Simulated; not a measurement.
# Tm3S6Rb3, a composed functional: a self-consistent calculation at fixed positions

Program: an electronic-structure code (development build), plane waves with its own PAW datasets. The cell is a slab in vacuum. It was generated, and needn't be a real material.

## Input

Lengths are in Å, energies in eV and positions fractional. Keys for the starting density, mixing and convergence are left out.

```yaml
crystal:
  lattice:
    - [4.047546, 0.0, 0.0]
    - [-2.495079, -7.902525, 0.0]
    - [0.0, 0.0, 19.126831]
  atoms:
    - { symbol: Tm, position: [0.397578, 0.499381, 0.030489] }
    - { symbol: Tm, position: [0.996859, 0.558779, 0.21103] }
    - { symbol: Tm, position: [0.458842, 0.605018, 0.395707] }
    - { symbol: S, position: [0.021957, 0.707584, 0.08187] }
    - { symbol: S, position: [0.556678, 0.75504, 0.262043] }
    - { symbol: S, position: [0.11749, 0.819385, 0.444687] }
    - { symbol: S, position: [0.356472, 0.365176, 0.164391] }
    - { symbol: S, position: [0.84005, 0.402189, 0.351728] }
    - { symbol: S, position: [0.391724, 0.446768, 0.533612] }
    - { symbol: Rb, position: [0.694377, 0.037583, 0.11772] }
    - { symbol: Rb, position: [0.212965, 0.098588, 0.29827] }
    - { symbol: Rb, position: [0.759119, 0.118815, 0.487249] }
kpoints:
  mp_grid: { grid: [5, 3, 1], shift: [0.5, 0.5, 0.0] }
magnetization:
  spin_polarized: false
scf:
  occupations: { method: fermi_dirac }
  lower_state_search: "off"
hamiltonian:
  pseudopotentials: { kind: paw }
  xc: { exchange: { rpbe: 0.53, pbe: 0.47 }, correlation: lyp }
basis:
  ecutwfc: 420
```

## Result

- Free energy: -53979.8527 eV per cell, -4498.3211 eV per atom (its zero depends on the PAW datasets)
- Energy extrapolated to zero smearing: -53979.1615 eV per cell
- Valence electrons: 132
- k-points at the start of the run: 8
- Spin: not polarised

Electrons near each atom are the smooth valence density's integral over a sphere (radii in Å: Tm 1.40, S 1.32, Rb 1.40). The spheres may overlap, only waves up to 11 Å⁻¹ are summed, and the values aren't ionic charges.

| Atom | Electrons |
|---|---|
| Tm 1 | 20.82 |
| Tm 2 | 20.86 |
| Tm 3 | 20.75 |
| S 4 | 5.33 |
| S 5 | 5.39 |
| S 6 | 5.22 |
| S 7 | 5.41 |
| S 8 | 5.36 |
| S 9 | 4.97 |
| Rb 10 | 7.46 |
| Rb 11 | 7.47 |
| Rb 12 | 7.47 |

Long-wave Fourier components of the smooth valence density, as the integral over the cell of the density times exp(-iG·r), in electrons:

| h k l | d, Å | Re | Im |
|---|---|---|---|
| 0 0 1 | 19.127 | -2.42 | -74.6 |
| 0 0 2 | 9.563 | 11.0 | -1.96 |
| 0 1 0 | 7.902 | -50.8 | 16.0 |
| 0 1 1 | 7.304 | 1.68 | 25.0 |
| 0 1 -1 | 7.304 | -25.2 | -29.4 |
| 0 0 3 | 6.376 | -0.05 | -21.6 |
| 0 1 2 | 6.092 | -13.8 | -0.56 |
| 0 1 -2 | 6.092 | 1.94 | -4.56 |
| 0 1 3 | 4.962 | -3.22 | 10.4 |
| 0 1 -3 | 4.962 | -21.4 | -3.58 |
| 0 0 4 | 4.782 | 9.51 | 3.93 |
| 0 1 4 | 4.091 | -18.9 | -11.5 |
| 0 1 -4 | 4.091 | 4.51 | 3.60 |
| 1 -1 0 | 3.972 | 8.70 | 19.8 |

This state isn't known to be the ground state. Spin polarisation was switched off, and a magnetic state may lie much lower.
